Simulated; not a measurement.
# Cd2Ti2O6, PBE +U: a self-consistent calculation at fixed positions

Program: an electronic-structure code (development build), plane waves with its own PAW datasets. The cell is a known structure type with other elements put in, at an estimated volume. It was generated, and needn't be a real material.

## Input

Lengths are in Å, energies in eV and positions fractional. Keys for the starting density, mixing and convergence are left out.

```yaml
crystal:
  lattice:
    - [3.39620577, 0.0, 0.0]
    - [-1.69810339, 2.94120472, 0.0]
    - [0.0, 0.0, 12.4282567]
  atoms:
    - { symbol: Cd, position: [0.0, 0.0, 0.0] }
    - { symbol: Cd, position: [0.0, 0.0, 0.5] }
    - { symbol: Ti, position: [0.66667, 0.33333, 0.25] }
    - { symbol: Ti, position: [0.33333, 0.66667, 0.75] }
    - { symbol: O, position: [0.66667, 0.33333, 0.085] }
    - { symbol: O, position: [0.33333, 0.66667, 0.585] }
    - { symbol: O, position: [0.66667, 0.33333, 0.415] }
    - { symbol: O, position: [0.33333, 0.66667, 0.915] }
    - { symbol: O, position: [0.0, 0.0, 0.25] }
    - { symbol: O, position: [0.0, 0.0, 0.75] }
kpoints:
  mp_grid: { grid: [6, 6, 2], shift: [0.0, 0.0, 0.5] }
magnetization:
  spin_polarized: false
scf:
  occupations: { method: fermi_dirac }
hamiltonian:
  pseudopotentials: { kind: paw }
  xc: pbe
  hubbard:
    projectors: all-electron-ortho-atomic
    sites:
      - { species: Ti, l: d, u_eff: 5.29 }
      - { species: O, l: p, u_eff: 0.0 }
    v: [{ species: [Ti, O], l: [d, p], v: 1.24, r_cut: 2.353 }]
basis:
  ecutwfc: 420
```

## Result

- Free energy: -24911.9423 eV per cell, -2491.1942 eV per atom (its zero depends on the PAW datasets)
- Energy extrapolated to zero smearing: -24911.9384 eV per cell
- Valence electrons: 100
- k-points at the start of the run: 7
- Spin: not polarised

Electrons near each atom are the smooth valence density's integral over a sphere (radii in Å: Cd 1.40, Ti 1.40, O 0.95). The spheres may overlap, only waves up to 11 Å⁻¹ are summed, and the values aren't ionic charges.

| Atom | Electrons |
|---|---|
| Cd 1 | 18.88 |
| Cd 2 | 18.88 |
| Ti 3 | 11.39 |
| Ti 4 | 11.39 |
| O 5 | 5.64 |
| O 6 | 5.64 |
| O 7 | 5.64 |
| O 8 | 5.64 |
| O 9 | 5.79 |
| O 10 | 5.79 |

Long-wave Fourier components of the smooth valence density, as its integral over the cell times exp(-iG·r), in electrons:

| h k l | d, Å | Re | Im |
|---|---|---|---|
| 0 0 2 | 6.214 | 15.3 | 0.00 |
| 0 0 4 | 3.107 | 40.9 | 0.00 |
| 0 1 0 | 2.941 | 19.7 | 0.00 |
| 1 0 0 | 2.941 | 19.7 | 0.00 |
| 1 -1 0 | 2.941 | 19.7 | 0.00 |
| 0 1 1 | 2.862 | -19.8 | 0.00 |
| 0 1 -1 | 2.862 | 19.8 | 0.00 |
| 1 0 1 | 2.862 | 19.8 | 0.00 |
| 1 0 -1 | 2.862 | -19.8 | 0.00 |
| 1 -1 1 | 2.862 | -19.8 | 0.00 |
| 1 -1 -1 | 2.862 | 19.8 | 0.00 |
| 0 1 2 | 2.659 | 18.9 | 0.00 |
| 0 1 -2 | 2.659 | 18.9 | 0.00 |
| 1 0 2 | 2.659 | 18.9 | 0.00 |

This state isn't known to be the ground state.
